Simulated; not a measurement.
# Sb2YbMg2, a composed functional: a self-consistent calculation at fixed positions

Program: an electronic-structure code (development build), plane waves with its own PAW datasets. The cell is strained, with displaced atoms. It was generated, and needn't be a real material.

## Input

Lengths are in Å, energies in eV and positions fractional. Keys for the starting density, mixing and convergence are left out.

```yaml
crystal:
  lattice:
    - [4.742702, 0.035257, -0.045397]
    - [-2.340818, 3.981949, 0.002652]
    - [-0.073611, -0.037534, 7.721879]
  atoms:
    - { symbol: Sb, position: [0.641149, 0.329826, 0.235054] }
    - { symbol: Sb, position: [0.348849, 0.63446, 0.782208] }
    - { symbol: Yb, position: [0.996192, 0.966907, 0.967925] }
    - { symbol: Mg, position: [0.650361, 0.364806, 0.609907] }
    - { symbol: Mg, position: [0.344442, 0.709761, 0.345709] }
kpoints:
  mp_grid: { grid: [3, 3, 1], shift: [0, 0, 0] }
magnetization:
  spin_polarized: false
scf:
  occupations: { method: gaussian, width: 0.2204 }
hamiltonian:
  pseudopotentials: { kind: paw }
  xc:
    exchange: pbe
    correlation: pbe
    exx: { coeff: 0.247, omega: 0.265 }
basis:
  ecutwfc: 420
```

## Result

The hybrid ran on the mesh above. Its free energy and density were then corrected to a 5×5×3 mesh, by adding the change that a PBE run showed between the two meshes.

- Free energy: -30622.8070 eV per cell, -6124.5614 eV per atom (its zero depends on the PAW datasets)
- Valence electrons: 74
- k-points at the start of the run: 5
- Spin: not polarised

Electrons near each atom are the smooth valence density's integral over a sphere (radii in Å: Sb 1.40, Yb 1.40, Mg 1.40). The spheres may overlap, only waves up to 11 Å⁻¹ are summed, and the values aren't ionic charges.

| Atom | Electrons |
|---|---|
| Sb 1 | 13.27 |
| Sb 2 | 13.28 |
| Yb 3 | 22.09 |
| Mg 4 | 8.83 |
| Mg 5 | 8.86 |

Long-wave Fourier components of the smooth valence density, as its integral over the cell times exp(-iG·r), in electrons:

| h k l | d, Å | Re | Im |
|---|---|---|---|
| 0 0 1 | 7.721 | 13.5 | 2.52 |
| 1 0 0 | 4.106 | -3.54 | -0.12 |
| 1 -1 0 | 4.052 | 5.14 | -4.72 |
| 0 1 0 | 3.999 | -1.18 | 4.19 |
| 0 0 2 | 3.860 | -4.61 | 9.25 |
| 1 0 -1 | 3.658 | 14.9 | -6.67 |
| 1 -1 -1 | 3.605 | 30.0 | -7.93 |
| 1 0 1 | 3.593 | 28.7 | 3.20 |
| 1 -1 1 | 3.571 | 11.6 | 8.61 |
| 0 1 -1 | 3.565 | 27.9 | 4.46 |
| 0 1 1 | 3.537 | 13.0 | 4.77 |
| 1 0 -2 | 2.843 | 10.7 | -2.36 |
| 1 -1 -2 | 2.811 | 35.4 | -8.90 |
| 0 1 -2 | 2.791 | 39.3 | -6.44 |

This state isn't known to be the ground state.
